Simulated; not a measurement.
# ZnS, r2SCAN: a self-consistent calculation at fixed positions

Program: an electronic-structure code (development build), plane waves with its own PAW datasets. The cell is a known structure type with other elements put in, then strained and with its atoms displaced. It was generated, and needn't be a real material.

## Input

Lengths are in Å, energies in eV and positions fractional. Keys for the starting density, mixing and convergence are left out.

```yaml
crystal:
  lattice:
    - [-1.3e-05, 2.666192, 2.666367]
    - [2.665483, 0.000746, 2.665608]
    - [2.66628, 2.66623, -5.1e-05]
  atoms:
    - { symbol: Zn, position: [0.916333, 0.05101, 0.085589] }
    - { symbol: S, position: [0.297339, 0.178849, 0.247325] }
kpoints:
  mp_grid: { grid: [6, 6, 6], shift: [0.0, 0.0, 0.0] }
magnetization:
  spin_polarized: false
scf:
  occupations: { method: fermi_dirac, width: 0.1307 }
  lower_state_search: "off"
hamiltonian:
  pseudopotentials: { kind: paw }
  xc: r2scan
basis:
  ecutwfc: 500
```

## Result

- Free energy: -4232.3573 eV per cell, -2116.1787 eV per atom (its zero depends on the PAW datasets)
- Energy extrapolated to zero smearing: -4232.3573 eV per cell
- Valence electrons: 18
- k-points at the start of the run: 112
- Spin: not polarised

Electrons near each atom are the smooth valence density's integral over a sphere (radii in Å: Zn 1.40, S 1.32). The spheres may overlap, only waves up to 11 Å⁻¹ are summed, and the values aren't ionic charges.

| Atom | Electrons |
|---|---|
| Zn 1 | 11.85 |
| S 2 | 5.76 |

Long-wave Fourier components of the smooth valence density, as its integral over the cell times exp(-iG·r), in electrons:

| h k l | d, Å | Re | Im |
|---|---|---|---|
| 0 0 1 | 3.079 | 7.35 | -7.15 |
| 1 0 0 | 3.079 | 6.50 | 1.57 |
| 1 1 1 | 3.079 | 7.57 | 0.02 |
| 0 1 0 | 3.077 | 9.27 | -5.19 |
| 1 1 0 | 2.666 | 5.60 | 1.30 |
| 0 1 1 | 2.666 | 3.25 | -6.93 |
| 1 0 1 | 2.666 | 5.83 | 0.51 |
| 1 0 -1 | 1.885 | 3.46 | 5.19 |
| 2 1 1 | 1.885 | 6.47 | 1.10 |
| 1 1 2 | 1.885 | 4.48 | -4.60 |
| 0 1 -1 | 1.885 | 6.51 | 1.56 |
| 1 2 1 | 1.885 | 5.32 | -3.43 |
| 1 -1 0 | 1.885 | 4.44 | 4.24 |
| 2 1 0 | 1.608 | 3.88 | 3.57 |

This state isn't known to be the ground state.
